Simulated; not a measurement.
# ThTi2O6, r2SCAN with spin-orbit coupling: a self-consistent calculation at fixed positions

Program: an electronic-structure code (development build), plane waves with its own PAW datasets. The cell matches entry 9006639 of the Crystallography Open Database, at 0.986 times its volume per atom.

## Input

Lengths are in Å, energies in eV and positions fractional. Keys for the starting density, mixing and convergence are left out.

```yaml
crystal:
  lattice:
    - [0.0, 3.80544, 0.0]
    - [4.884717, -1.90272, 0.0]
    - [-1.510599, 1.90272, -6.132415]
  atoms:
    - { symbol: Th, position: [0.0, 0.0, 0.0] }
    - { symbol: Ti, position: [0.8236, 0.2524, 0.6052] }
    - { symbol: Ti, position: [0.1764, 0.7476, 0.3948] }
    - { symbol: O, position: [0.98, 0.645, 0.685] }
    - { symbol: O, position: [0.02, 0.355, 0.315] }
    - { symbol: O, position: [0.66, 0.205, 0.885] }
    - { symbol: O, position: [0.34, 0.795, 0.115] }
    - { symbol: O, position: [0.283, 0.156, 0.59] }
    - { symbol: O, position: [0.717, 0.844, 0.41] }
kpoints:
  mp_grid: { grid: [5, 4, 3], shift: [0.5, 0.5, 0.5] }
magnetization:
  noncollinear: true
  spin_orbit: true
scf:
  occupations: { method: cold, width: 0.0514 }
hamiltonian:
  pseudopotentials: { kind: paw_fr }
  xc: r2scan
basis:
  ecutwfc: 500
```

## Result

- Free energy: -21648.7962 eV per cell, -2405.4218 eV per atom (its zero depends on the PAW datasets)
- Energy extrapolated to zero smearing: -21648.7962 eV per cell
- Valence electrons: 72
- k-points at the start of the run: 30
- Spin: spinor wavefunctions, with every site's spin moment under 0.01 μB

Electrons near each atom are the smooth valence density's integral over a sphere (radii in Å: Th 1.40, Ti 1.40, O 0.95). The spheres may overlap, only waves up to 11 Å⁻¹ are summed, and the values aren't ionic charges.

| Atom | Electrons |
|---|---|
| Th 1 | 8.59 |
| Ti 2 | 12.12 |
| Ti 3 | 12.12 |
| O 4 | 5.82 |
| O 5 | 5.82 |
| O 6 | 5.82 |
| O 7 | 5.82 |
| O 8 | 5.80 |
| O 9 | 5.80 |

Long-wave Fourier components of the smooth valence density, as its integral over the cell times exp(-iG·r), in electrons:

| h k l | d, Å | Re | Im |
|---|---|---|---|
| 0 0 1 | 6.132 | -13.0 | 0.00 |
| 0 1 0 | 4.743 | 9.32 | 0.00 |
| 0 1 -1 | 4.280 | -8.09 | 0.00 |
| 1 0 0 | 3.477 | 14.4 | 0.00 |
| 1 -1 1 | 3.477 | 14.4 | 0.00 |
| 0 1 1 | 3.381 | 17.8 | 0.00 |
| 1 0 1 | 3.316 | -16.6 | 0.00 |
| 1 -1 0 | 3.316 | -16.6 | 0.00 |
| 0 0 2 | 3.066 | 6.31 | 0.00 |
| 0 1 -2 | 2.912 | 16.3 | 0.00 |
| 1 -1 2 | 2.799 | 1.94 | 0.00 |
| 1 0 -1 | 2.799 | 1.94 | 0.00 |
| 1 0 2 | 2.562 | -5.06 | 0.00 |
| 1 -1 -1 | 2.562 | -5.06 | 0.00 |

This state isn't known to be the ground state.
